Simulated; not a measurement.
# GdPr2InN, PBEsol +U: a self-consistent calculation at fixed positions

Program: an electronic-structure code (development build), plane waves with its own PAW datasets. The cell is a crystal's, with a point defect. It was generated, and needn't be a real material.

## Input

Lengths are in Å, energies in eV and positions fractional. Keys for the starting density, mixing and convergence are left out.

```yaml
crystal:
  lattice:
    - [5.088368, -0.041504, -0.021445]
    - [-0.041504, 5.045413, 0.046101]
    - [-0.021445, 0.046101, 5.009858]
  atoms:
    - { symbol: Gd, position: [0.503416, 0.498282, 0.040276] }
    - { symbol: Pr, position: [0.038201, 0.490067, 0.520268] }
    - { symbol: Pr, position: [0.572462, 0.035577, 0.54157] }
    - { symbol: In, position: [0.003668, 0.029454, 0.046009] }
    - { symbol: "N", position: [0.540839, 0.505231, 0.576161] }
kpoints:
  mp_grid: { grid: [4, 4, 4], shift: [0.5, 0.5, 0.0] }
magnetization:
  spin_polarized: false
scf:
  occupations: { method: fermi_dirac }
hamiltonian:
  pseudopotentials: { kind: paw }
  xc: pbesol
  hubbard:
    projectors: all-electron-ortho-atomic
    sites:
      - { species: Gd, l: f, u_eff: 3.65 }
      - { species: Pr, l: f, u_eff: 6.06 }
basis:
  ecutwfc: 420
```

## Result

- Free energy: -28805.9083 eV per cell, -5761.1817 eV per atom (its zero depends on the PAW datasets)
- Energy extrapolated to zero smearing: -28805.8601 eV per cell
- Valence electrons: 62
- k-points at the start of the run: 32
- Spin: not polarised

Electrons near each atom are the smooth valence density's integral over a sphere (radii in Å: Gd 1.40, Pr 1.40, In 1.40, N 1.02). The spheres may overlap, only waves up to 11 Å⁻¹ are summed, and the values aren't ionic charges.

| Atom | Electrons |
|---|---|
| Gd 1 | 15.95 |
| Pr 2 | 10.40 |
| Pr 3 | 10.44 |
| In 4 | 11.51 |
| N 5 | 4.78 |

Eigenvalues of the Hubbard occupation matrices (for one spin):

- Gd 1 4f: 0.00 0.00 0.01 0.93 0.95 0.98 0.98
- Pr 2 4f: 0.00 0.00 0.00 0.01 0.01 0.01 0.99
- Pr 3 4f: 0.00 0.00 0.00 0.01 0.01 0.02 0.99

Long-wave Fourier components of the smooth valence density, as its integral over the cell times exp(-iG·r), in electrons:

| h k l | d, Å | Re | Im |
|---|---|---|---|
| 1 0 0 | 5.088 | -7.53 | 3.11 |
| 0 1 0 | 5.044 | -8.72 | -4.63 |
| 0 0 1 | 5.009 | 2.04 | -0.98 |
| 1 -1 0 | 3.612 | 11.2 | 3.79 |
| 0 1 1 | 3.587 | 0.22 | -0.24 |
| 1 0 -1 | 3.584 | 0.43 | -0.14 |
| 1 0 1 | 3.555 | -1.62 | -4.08 |
| 1 1 0 | 3.553 | 12.2 | 2.47 |
| 0 1 -1 | 3.522 | 0.44 | 0.53 |
| 1 -1 -1 | 2.956 | 24.3 | 3.89 |
| 1 1 1 | 2.908 | 22.1 | -9.68 |
| 1 -1 1 | 2.904 | 24.0 | -6.31 |
| 1 1 -1 | 2.889 | 23.9 | 0.00 |
| 2 0 0 | 2.544 | 24.4 | -7.46 |

This state isn't known to be the ground state.
